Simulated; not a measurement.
# Ba2Hg, PBE: a self-consistent calculation at fixed positions

Program: an electronic-structure code (development build), plane waves with its own PAW datasets. The cell is disordered. It was generated, and needn't be a real material.

## Input

Lengths are in Å, energies in eV and positions fractional. Keys for the starting density, mixing and convergence are left out.

```yaml
crystal:
  lattice:
    - [4.913604, 1.235701, 0.990381]
    - [0.301142, 6.27843, 0.208071]
    - [-0.700701, 0.339511, 4.635684]
  atoms:
    - { symbol: Ba, position: [0.669908, 0.919171, 0.924649] }
    - { symbol: Ba, position: [0.022837, 0.35681, 0.580316] }
    - { symbol: Hg, position: [0.185108, 0.828688, 0.399129] }
kpoints:
  mp_grid: { grid: [4, 3, 4], shift: [0.0, 0.5, 0.5] }
magnetization:
  spin_polarized: false
scf:
  occupations: { method: fermi_dirac }
  lower_state_search: "off"
hamiltonian:
  pseudopotentials: { kind: paw }
  xc: pbe
basis:
  ecutwfc: 420
```

## Result

- Free energy: -25713.0860 eV per cell, -8571.0287 eV per atom (its zero depends on the PAW datasets)
- Energy extrapolated to zero smearing: -25713.0252 eV per cell
- Valence electrons: 40
- k-points at the start of the run: 24
- Spin: not polarised

Electrons near each atom are the smooth valence density's integral over a sphere (radii in Å: Ba 1.40, Hg 1.40). The spheres may overlap, only waves up to 11 Å⁻¹ are summed, and the values aren't ionic charges.

| Atom | Electrons |
|---|---|
| Ba 1 | 7.36 |
| Ba 2 | 7.35 |
| Hg 3 | 18.59 |

Long-wave Fourier components of the smooth valence density, as its integral over the cell times exp(-iG·r), in electrons:

| h k l | d, Å | Re | Im |
|---|---|---|---|
| 0 1 0 | 5.997 | 10.2 | 13.4 |
| 1 0 0 | 4.936 | 9.76 | -10.7 |
| 0 0 1 | 4.675 | -13.1 | -4.12 |
| 1 1 0 | 4.495 | 6.91 | -2.25 |
| 0 1 1 | 3.844 | 9.20 | -8.77 |
| 0 1 -1 | 3.548 | -7.60 | -1.57 |
| 1 0 1 | 3.460 | -18.9 | 11.9 |
| 1 1 1 | 3.409 | -11.8 | -5.72 |
| 1 -1 0 | 3.367 | -10.4 | -3.03 |
| 1 0 -1 | 3.331 | -0.94 | 15.7 |
| 1 1 -1 | 3.094 | -10.3 | 14.9 |
| 0 2 0 | 2.998 | -5.73 | 16.6 |
| 1 2 0 | 2.967 | 3.02 | 13.7 |
| 1 -1 -1 | 2.759 | 15.0 | 4.23 |

This state isn't known to be the ground state.
